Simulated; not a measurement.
# Al2Sn4Hg, r2SCAN: a self-consistent calculation at fixed positions

Program: an electronic-structure code (development build), plane waves with its own PAW datasets. The cell is a known structure type with other elements put in, at an estimated volume. It was generated, and needn't be a real material.

## Input

Lengths are in Å, energies in eV and positions fractional. Keys for the starting density, mixing and convergence are left out.

```yaml
crystal:
  lattice:
    - [0.0, 5.676523, 0.0]
    - [5.676523, 0.0, 0.0]
    - [2.838262, 2.838262, -5.724742]
  atoms:
    - { symbol: Al, position: [0.75, 0.25, 0.5] }
    - { symbol: Sn, position: [0.375, 0.375, 0.75] }
    - { symbol: Sn, position: [0.625, 0.125, 0.25] }
    - { symbol: Sn, position: [0.875, 0.875, 0.75] }
    - { symbol: Sn, position: [0.125, 0.625, 0.25] }
    - { symbol: Hg, position: [0.0, 0.0, 0.0] }
    - { symbol: Al, position: [0.5, 0.5, 0.0] }
kpoints:
  mp_grid: { grid: [4, 4, 3], shift: [0.0, 0.0, 0.0] }
magnetization:
  spin_polarized: false
scf:
  occupations: { method: gaussian, width: 0.172 }
  lower_state_search: "off"
hamiltonian:
  pseudopotentials: { kind: paw }
  xc: r2scan
basis:
  ecutwfc: 500
```

## Result

- Free energy: -39056.5177 eV per cell, -5579.5025 eV per atom (its zero depends on the PAW datasets)
- Energy extrapolated to zero smearing: -39056.4876 eV per cell
- Valence electrons: 82
- k-points at the start of the run: 26
- Spin: not polarised

Electrons near each atom are the smooth valence density's integral over a sphere (radii in Å: Al 1.40, Sn 1.40, Hg 1.40). The spheres may overlap, only waves up to 11 Å⁻¹ are summed, and the values aren't ionic charges.

| Atom | Electrons |
|---|---|
| Al 1 | 2.50 |
| Sn 2 | 12.48 |
| Sn 3 | 12.48 |
| Sn 4 | 12.48 |
| Sn 5 | 12.48 |
| Hg 6 | 19.15 |
| Al 7 | 2.50 |

Long-wave Fourier components of the smooth valence density, as its integral over the cell times exp(-iG·r), in electrons:

| h k l | d, Å | Re | Im |
|---|---|---|---|
| 0 0 1 | 5.725 | 17.3 | 0.00 |
| 0 1 0 | 5.086 | 15.0 | -1.74 |
| 0 1 1 | 5.086 | 15.0 | 1.73 |
| 1 0 1 | 5.086 | 15.0 | -1.74 |
| 1 0 0 | 5.086 | 15.0 | 1.74 |
| 1 -1 0 | 4.014 | 15.2 | 0.00 |
| 1 1 1 | 4.014 | 15.1 | 0.00 |
| 1 1 0 | 3.287 | 14.8 | 35.0 |
| 1 -1 1 | 3.287 | 14.8 | 35.0 |
| 1 1 2 | 3.287 | 14.8 | -35.0 |
| 1 -1 -1 | 3.287 | 14.8 | -35.0 |
| 0 1 2 | 3.167 | 12.3 | -0.70 |
| 0 1 -1 | 3.167 | 12.3 | 0.72 |
| 1 0 2 | 3.167 | 12.3 | 0.70 |

This state isn't known to be the ground state.
